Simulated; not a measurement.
# Be7C4, r2SCAN: a self-consistent calculation at fixed positions

Program: an electronic-structure code (development build), plane waves with its own PAW datasets. The cell is a crystal's, with a point defect. It was generated, and needn't be a real material.

## Input

Lengths are in Å, energies in eV and positions fractional. Keys for the starting density, mixing and convergence are left out.

```yaml
crystal:
  lattice:
    - [-2.141202, -0.008994, 2.134987]
    - [2.135302, -4.288904, 2.147075]
    - [2.149965, 4.285579, 2.125762]
  atoms:
    - { symbol: Be, position: [0.974414, 0.145984, 0.407985] }
    - { symbol: Be, position: [0.995168, 0.640677, 0.904112] }
    - { symbol: Be, position: [0.51174, 0.157918, 0.895796] }
    - { symbol: Be, position: [0.512374, 0.602587, 0.376625] }
    - { symbol: Be, position: [0.994896, 0.395542, 0.132932] }
    - { symbol: Be, position: [0.497805, 0.374189, 0.632429] }
    - { symbol: Be, position: [0.518341, 0.891348, 0.140724] }
    - { symbol: C, position: [0.98123, 0.024767, 0.01591] }
    - { symbol: C, position: [0.007903, 0.505207, 0.51163] }
    - { symbol: C, position: [0.483998, 0.003804, 0.50559] }
    - { symbol: C, position: [0.47009, 0.491406, 0.99788] }
kpoints:
  mp_grid: { grid: [6, 4, 4], shift: [0.0, 0.0, 0.0] }
magnetization:
  spin_polarized: false
scf:
  occupations: { method: gaussian, width: 0.0665 }
hamiltonian:
  pseudopotentials: { kind: paw }
  xc: r2scan
total_charge: 2
basis:
  ecutwfc: 500
```

## Result

- Free energy: -1673.5103 eV per cell, -152.1373 eV per atom (its zero depends on the PAW datasets)
- Energy extrapolated to zero smearing: -1673.5063 eV per cell
- Valence electrons: 28
- k-points at the start of the run: 52
- Spin: not polarised

Electrons near each atom are the smooth valence density's integral over a sphere (radii in Å: Be 1.31, C 1.06). The spheres may overlap, only waves up to 11 Å⁻¹ are summed, and the values aren't ionic charges.

| Atom | Electrons |
|---|---|
| Be 1 | 3.00 |
| Be 2 | 2.82 |
| Be 3 | 3.14 |
| Be 4 | 2.84 |
| Be 5 | 3.30 |
| Be 6 | 3.24 |
| Be 7 | 2.93 |
| C 8 | 3.80 |
| C 9 | 3.89 |
| C 10 | 3.66 |
| C 11 | 4.16 |

Long-wave Fourier components of the smooth valence density, as its integral over the cell times exp(-iG·r), in electrons:

| h k l | d, Å | Re | Im |
|---|---|---|---|
| 0 1 0 | 4.947 | -1.39 | -1.88 |
| 0 0 1 | 4.941 | 0.93 | -0.98 |
| 0 1 -1 | 4.287 | -0.27 | 0.84 |
| 0 1 1 | 3.026 | 0.53 | -0.71 |
| 1 0 0 | 3.024 | -0.66 | -0.25 |
| 1 0 -1 | 2.586 | -0.05 | 0.56 |
| 0 2 -1 | 2.586 | -0.23 | 0.35 |
| 0 1 -2 | 2.583 | 0.08 | -0.41 |
| 1 1 0 | 2.581 | -0.16 | 0.47 |
| 1 -1 0 | 2.579 | -0.26 | 0.77 |
| 1 0 1 | 2.572 | 0.22 | -0.28 |
| 1 1 -1 | 2.478 | 7.23 | 0.96 |
| 0 2 0 | 2.473 | 7.27 | -0.67 |
| 0 0 2 | 2.471 | 7.66 | -0.51 |

This state isn't known to be the ground state.
